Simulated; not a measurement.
# GeSc, a composed functional: a self-consistent calculation at fixed positions

Program: an electronic-structure code (development build), plane waves with its own PAW datasets. The cell is a known structure type with other elements put in, at an estimated volume. It was generated, and needn't be a real material.

## Input

Lengths are in Å, energies in eV and positions fractional. Keys for the starting density, mixing and convergence are left out.

```yaml
crystal:
  lattice:
    - [0.0, 2.724267, 2.724267]
    - [2.724267, 0.0, 2.724267]
    - [2.724267, 2.724267, 0.0]
  atoms:
    - { symbol: Ge, position: [0.5, 0.5, 0.5] }
    - { symbol: Sc, position: [0.0, 0.0, 0.0] }
kpoints:
  mp_grid: { grid: [6, 6, 6], shift: [0.0, 0.0, 0.0] }
magnetization:
  spin_polarized: false
scf:
  occupations: { method: fermi_dirac }
  lower_state_search: "off"
hamiltonian:
  pseudopotentials: { kind: paw }
  xc: { exchange: { rpbe: 0.25, pbe: 0.75 }, correlation: lda }
basis:
  ecutwfc: 420
```

## Result

- Free energy: -6492.1178 eV per cell, -3246.0589 eV per atom (its zero depends on the PAW datasets)
- Energy extrapolated to zero smearing: -6492.0949 eV per cell
- Valence electrons: 25
- k-points at the start of the run: 16
- Spin: not polarised

Electrons near each atom are the smooth valence density's integral over a sphere (radii in Å: Ge 1.40, Sc 1.40). The spheres may overlap, only waves up to 11 Å⁻¹ are summed, and the values aren't ionic charges.

| Atom | Electrons |
|---|---|
| Ge 1 | 13.11 |
| Sc 2 | 9.72 |

Long-wave Fourier components of the smooth valence density, as the integral over the cell of the density times exp(-iG·r), in electrons:

| h k l | d, Å | Re | Im |
|---|---|---|---|
| 0 1 0 | 3.146 | -3.41 | 0.00 |
| 1 0 0 | 3.146 | -3.41 | 0.00 |
| 1 1 1 | 3.146 | -3.41 | 0.00 |
| 0 0 1 | 3.146 | -3.41 | 0.00 |
| 0 1 1 | 2.724 | 15.0 | 0.00 |
| 1 0 1 | 2.724 | 15.0 | 0.00 |
| 1 1 0 | 2.724 | 15.0 | 0.00 |
| 1 -1 0 | 1.926 | 10.9 | 0.00 |
| 1 2 1 | 1.926 | 10.9 | 0.00 |
| 2 1 1 | 1.926 | 10.9 | 0.00 |
| 0 1 -1 | 1.926 | 10.9 | 0.00 |
| 1 0 -1 | 1.926 | 10.9 | 0.00 |
| 1 1 2 | 1.926 | 10.9 | 0.00 |
| 1 -1 1 | 1.643 | -3.12 | 0.00 |

This state isn't known to be the ground state.
